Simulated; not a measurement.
# H3Hf2, a composed functional: a self-consistent calculation at fixed positions

Program: an electronic-structure code (development build), plane waves with its own PAW datasets. The cell is a crystal's, with a point defect. It was generated, and needn't be a real material.

## Input

Lengths are in Å, energies in eV and positions fractional. Keys for the starting density, mixing and convergence are left out.

```yaml
crystal:
  lattice:
    - [-3.372569, -0.020027, 4.231037]
    - [1.696358, -1.712655, 2.131539]
    - [1.713806, 1.727523, 2.129482]
  atoms:
    - { symbol: H, position: [0.128243, 0.62354, 0.649658] }
    - { symbol: H, position: [0.62092, 0.131073, 0.115892] }
    - { symbol: H, position: [0.365653, 0.873925, 0.869086] }
    - { symbol: Hf, position: [0.002127, 0.995505, 0.992667] }
    - { symbol: Hf, position: [0.490051, 0.496672, 0.489901] }
kpoints:
  mp_grid: { grid: [4, 6, 6], shift: [0.5, 0.0, 0.0] }
magnetization:
  spin_polarized: false
scf:
  occupations: { method: cold, width: 0.0573 }
  lower_state_search: "off"
hamiltonian:
  pseudopotentials: { kind: paw }
  xc:
    exchange: { pbe: { weight: 1.0, kappa: 0.558, mu: 0.2107 } }
    correlation: pbesol
basis:
  ecutwfc: 420
```

## Result

- Free energy: -31477.2665 eV per cell, -6295.4533 eV per atom (its zero depends on the PAW datasets)
- Energy extrapolated to zero smearing: -31477.2665 eV per cell
- Valence electrons: 55
- k-points at the start of the run: 72
- Spin: not polarised

Electrons near each atom are the smooth valence density's integral over a sphere (radii in Å: H 0.66, Hf 1.40). The spheres may overlap, only waves up to 11 Å⁻¹ are summed, and the values aren't ionic charges.

| Atom | Electrons |
|---|---|
| H 1 | 0.78 |
| H 2 | 0.76 |
| H 3 | 0.78 |
| Hf 4 | 24.12 |
| Hf 5 | 24.20 |

Long-wave Fourier components of the smooth valence density, as its integral over the cell times exp(-iG·r), in electrons:

| h k l | d, Å | Re | Im |
|---|---|---|---|
| 1 0 0 | 5.277 | -0.51 | -2.34 |
| 0 0 1 | 2.899 | 0.50 | 0.25 |
| 0 1 0 | 2.880 | 0.37 | 0.52 |
| 1 1 0 | 2.675 | 32.0 | 2.14 |
| 1 0 1 | 2.671 | 31.9 | 3.09 |
| 0 1 1 | 2.661 | 31.6 | 1.97 |
| 2 0 0 | 2.638 | 31.4 | 0.97 |
| 1 1 1 | 2.620 | 0.46 | -1.61 |
| 1 0 -1 | 2.427 | 27.8 | -0.97 |
| 1 -1 0 | 2.403 | 27.5 | -0.05 |
| 1 -1 -1 | 2.189 | -0.40 | -0.54 |
| 2 1 1 | 2.123 | 24.2 | 3.30 |
| 2 1 0 | 2.081 | -0.19 | -1.59 |
| 2 0 1 | 2.071 | -0.01 | -2.00 |

This state isn't known to be the ground state.
